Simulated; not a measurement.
# Sn2F4N4H8, PBE: a self-consistent calculation at fixed positions

Program: an electronic-structure code (development build), plane waves with its own PAW datasets. The cell is a slab in vacuum. It was generated, and needn't be a real material.

## Input

Lengths are in Å, energies in eV and positions fractional. Keys for the starting density, mixing and convergence are left out.

```yaml
crystal:
  lattice:
    - [3.236698, 0.0, 0.0]
    - [-1.68868, 8.333541, 0.0]
    - [0.0, 0.0, 16.845978]
  atoms:
    - { symbol: Sn, position: [0.043453, 0.077313, 0.028627] }
    - { symbol: Sn, position: [0.264215, 0.56085, 0.216086] }
    - { symbol: F, position: [0.927303, 0.852858, 0.035875] }
    - { symbol: F, position: [0.180444, 0.321681, 0.215725] }
    - { symbol: F, position: [0.144839, 0.330341, 0.021592] }
    - { symbol: F, position: [0.347253, 0.80331, 0.223399] }
    - { symbol: "N", position: [0.784409, 0.554197, 0.13498] }
    - { symbol: "N", position: [0.973922, 0.025335, 0.320045] }
    - { symbol: "N", position: [0.523189, 0.074499, 0.117156] }
    - { symbol: "N", position: [0.727534, 0.54741, 0.30045] }
    - { symbol: H, position: [0.693737, 0.460315, 0.09666] }
    - { symbol: H, position: [0.92631, 0.931363, 0.283274] }
    - { symbol: H, position: [0.596218, 0.180992, 0.158697] }
    - { symbol: H, position: [0.794635, 0.645189, 0.342248] }
    - { symbol: H, position: [0.800037, 0.657802, 0.102437] }
    - { symbol: H, position: [0.04016, 0.133337, 0.291914] }
    - { symbol: H, position: [0.443351, 0.990974, 0.150245] }
    - { symbol: H, position: [0.690109, 0.451055, 0.332489] }
kpoints:
  mp_grid: { grid: [6, 2, 1], shift: [0.0, 0.5, 0.0] }
magnetization:
  spin_polarized: false
scf:
  occupations: { method: fermi_dirac }
  lower_state_search: "off"
hamiltonian:
  pseudopotentials: { kind: paw }
  xc: pbe
basis:
  ecutwfc: 420
```

## Result

- Free energy: -16945.0072 eV per cell, -941.3893 eV per atom (its zero depends on the PAW datasets)
- Energy extrapolated to zero smearing: -16944.9877 eV per cell
- Valence electrons: 84
- k-points at the start of the run: 6
- Spin: not polarised

Electrons near each atom are the smooth valence density's integral over a sphere (radii in Å: Sn 1.40, F 0.96, N 1.02, H 0.66). The spheres may overlap, only waves up to 11 Å⁻¹ are summed, and the values aren't ionic charges.

| Atom | Electrons |
|---|---|
| Sn 1 | 12.50 |
| Sn 2 | 12.73 |
| F 3 | 6.74 |
| F 4 | 6.72 |
| F 5 | 6.63 |
| F 6 | 6.70 |
| N 7 | 5.37 |
| N 8 | 4.97 |
| N 9 | 5.33 |
| N 10 | 5.35 |
| H 11 | 0.93 |
| H 12 | 1.00 |
| H 13 | 0.76 |
| H 14 | 0.85 |
| H 15 | 0.92 |
| H 16 | 0.96 |
| H 17 | 1.21 |
| H 18 | 1.05 |

Long-wave Fourier components of the smooth valence density, as its integral over the cell times exp(-iG·r), in electrons:

| h k l | d, Å | Re | Im |
|---|---|---|---|
| 0 0 1 | 16.846 | 37.1 | -54.4 |
| 0 0 2 | 8.423 | -9.11 | -23.6 |
| 0 1 0 | 8.334 | -0.54 | -1.46 |
| 0 1 1 | 7.470 | 12.6 | 3.16 |
| 0 1 -1 | 7.470 | 3.82 | -15.9 |
| 0 1 2 | 5.924 | 19.8 | -9.74 |
| 0 1 -2 | 5.924 | 21.8 | -12.1 |
| 0 0 3 | 5.615 | 9.29 | 4.40 |
| 0 1 3 | 4.657 | 9.19 | -21.2 |
| 0 1 -3 | 4.657 | 21.7 | 8.70 |
| 0 0 4 | 4.212 | 22.6 | -8.46 |
| 0 2 0 | 4.167 | 13.7 | -6.05 |
| 0 2 1 | 4.045 | -4.40 | -10.6 |
| 0 2 -1 | 4.045 | 7.83 | 10.7 |

This state isn't known to be the ground state.
